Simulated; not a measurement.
# Be4Se4, BLYP: a self-consistent calculation at fixed positions

Program: an electronic-structure code (development build), plane waves with its own PAW datasets. The cell is a known structure type with other elements put in, at an estimated volume. It was generated, and needn't be a real material.

## Input

Lengths are in Å, energies in eV and positions fractional. Keys for the starting density, mixing and convergence are left out.

```yaml
crystal:
  lattice:
    - [-11.775156, 0.0, 0.0]
    - [0.0, -2.822221, 2.221704]
    - [0.0, 2.822221, 2.221704]
  atoms:
    - { symbol: Be, position: [0.83361, 0.9389, 0.0611] }
    - { symbol: Be, position: [0.16639, 0.0611, 0.9389] }
    - { symbol: Be, position: [0.66639, 0.4389, 0.5611] }
    - { symbol: Be, position: [0.33361, 0.5611, 0.4389] }
    - { symbol: Se, position: [0.94816, 0.1849, 0.4403] }
    - { symbol: Se, position: [0.05184, 0.4403, 0.1849] }
    - { symbol: Se, position: [0.55184, 0.6849, 0.9403] }
    - { symbol: Se, position: [0.44816, 0.9403, 0.6849] }
kpoints:
  mp_grid: { grid: [2, 5, 5], shift: [0.0, 0.5, 0.5] }
magnetization:
  spin_polarized: false
scf:
  occupations: { method: gaussian, width: 0.2973 }
  lower_state_search: "off"
hamiltonian:
  pseudopotentials: { kind: paw }
  xc: blyp
total_charge: 1
basis:
  ecutwfc: 420
```

## Result

- Free energy: -22286.5497 eV per cell, -2785.8187 eV per atom (its zero depends on the PAW datasets)
- Energy extrapolated to zero smearing: -22286.4712 eV per cell
- Valence electrons: 71
- k-points at the start of the run: 18
- Spin: not polarised

Electrons near each atom are the smooth valence density's integral over a sphere (radii in Å: Be 1.31, Se 1.40). The spheres may overlap, only waves up to 11 Å⁻¹ are summed, and the values aren't ionic charges.

| Atom | Electrons |
|---|---|
| Be 1 | 1.64 |
| Be 2 | 1.64 |
| Be 3 | 1.64 |
| Be 4 | 1.64 |
| Se 5 | 15.91 |
| Se 6 | 15.91 |
| Se 7 | 15.91 |
| Se 8 | 15.91 |

Long-wave Fourier components of the smooth valence density, as its integral over the cell times exp(-iG·r), in electrons:

| h k l | d, Å | Re | Im |
|---|---|---|---|
| 2 0 0 | 5.888 | 42.5 | 0.00 |
| 1 0 1 | 3.347 | -10.6 | -28.4 |
| 1 0 -1 | 3.347 | -10.6 | 28.4 |
| 1 1 0 | 3.347 | -10.6 | -28.4 |
| 1 -1 0 | 3.347 | -10.6 | 28.4 |
| 2 0 1 | 3.003 | -6.66 | -17.7 |
| 2 0 -1 | 3.003 | 6.66 | -17.7 |
| 2 1 0 | 3.003 | 6.66 | 17.7 |
| 2 -1 0 | 3.003 | -6.66 | 17.7 |
| 4 0 0 | 2.944 | 10.4 | 0.00 |
| 0 1 -1 | 2.822 | -0.21 | 0.00 |
| 1 1 -1 | 2.744 | -14.2 | 0.00 |
| 1 -1 1 | 2.744 | 14.2 | 0.00 |
| 3 0 1 | 2.609 | -6.69 | -13.9 |

This state isn't known to be the ground state.
